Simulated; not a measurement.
# Ce2Si2Os2, PBE: a self-consistent calculation at fixed positions

Program: an electronic-structure code (development build), plane waves with its own PAW datasets. The cell is strained, with displaced atoms. It was generated, and needn't be a real material.

## Input

Lengths are in Å, energies in eV and positions fractional. Keys for the starting density, mixing and convergence are left out.

```yaml
crystal:
  lattice:
    - [4.009486, 0.000561, 0.000394]
    - [0.000561, 4.010257, -0.000317]
    - [0.000658, -0.000529, 6.69633]
  atoms:
    - { symbol: Ce, position: [0.293101, 0.229592, 0.669928] }
    - { symbol: Ce, position: [0.749322, 0.77835, 0.290362] }
    - { symbol: Si, position: [0.26327, 0.201744, 0.200905] }
    - { symbol: Si, position: [0.724472, 0.734679, 0.809728] }
    - { symbol: Os, position: [0.731293, 0.322985, 0.998985] }
    - { symbol: Os, position: [0.204575, 0.657836, 0.96566] }
kpoints:
  mp_grid: { grid: [5, 5, 3], shift: [0.0, 0.0, 0.5] }
magnetization:
  spin_polarized: false
scf:
  occupations: { method: fermi_dirac }
  lower_state_search: "off"
hamiltonian:
  pseudopotentials: { kind: paw }
  xc: pbe
basis:
  ecutwfc: 420
```

## Result

- Free energy: -37190.8521 eV per cell, -6198.4754 eV per atom (its zero depends on the PAW datasets)
- Energy extrapolated to zero smearing: -37190.7016 eV per cell
- Valence electrons: 64
- k-points at the start of the run: 38
- Spin: not polarised

Electrons near each atom are the smooth valence density's integral over a sphere (radii in Å: Ce 1.40, Si 1.40, Os 1.40). The spheres may overlap, only waves up to 11 Å⁻¹ are summed, and the values aren't ionic charges.

| Atom | Electrons |
|---|---|
| Ce 1 | 9.63 |
| Ce 2 | 9.69 |
| Si 3 | 4.02 |
| Si 4 | 4.80 |
| Os 5 | 15.83 |
| Os 6 | 15.76 |

Long-wave Fourier components of the smooth valence density, as its integral over the cell times exp(-iG·r), in electrons:

| h k l | d, Å | Re | Im |
|---|---|---|---|
| 0 0 1 | 6.696 | 23.1 | 2.16 |
| 0 1 0 | 4.010 | -8.96 | -0.64 |
| 1 0 0 | 4.010 | -0.51 | 0.62 |
| 0 1 -1 | 3.441 | -16.4 | 2.87 |
| 1 0 1 | 3.440 | 11.7 | 1.09 |
| 0 1 1 | 3.440 | -5.06 | -1.60 |
| 1 0 -1 | 3.440 | -7.21 | 2.73 |
| 0 0 2 | 3.348 | 8.99 | 2.60 |
| 1 1 0 | 2.836 | 3.67 | 4.48 |
| 1 -1 0 | 2.835 | -5.78 | -3.44 |
| 1 1 1 | 2.611 | 13.2 | 4.13 |
| 1 1 -1 | 2.611 | 15.4 | 1.28 |
| 1 -1 1 | 2.611 | -14.7 | -3.78 |
| 1 -1 -1 | 2.610 | -16.7 | 0.37 |

This state isn't known to be the ground state.
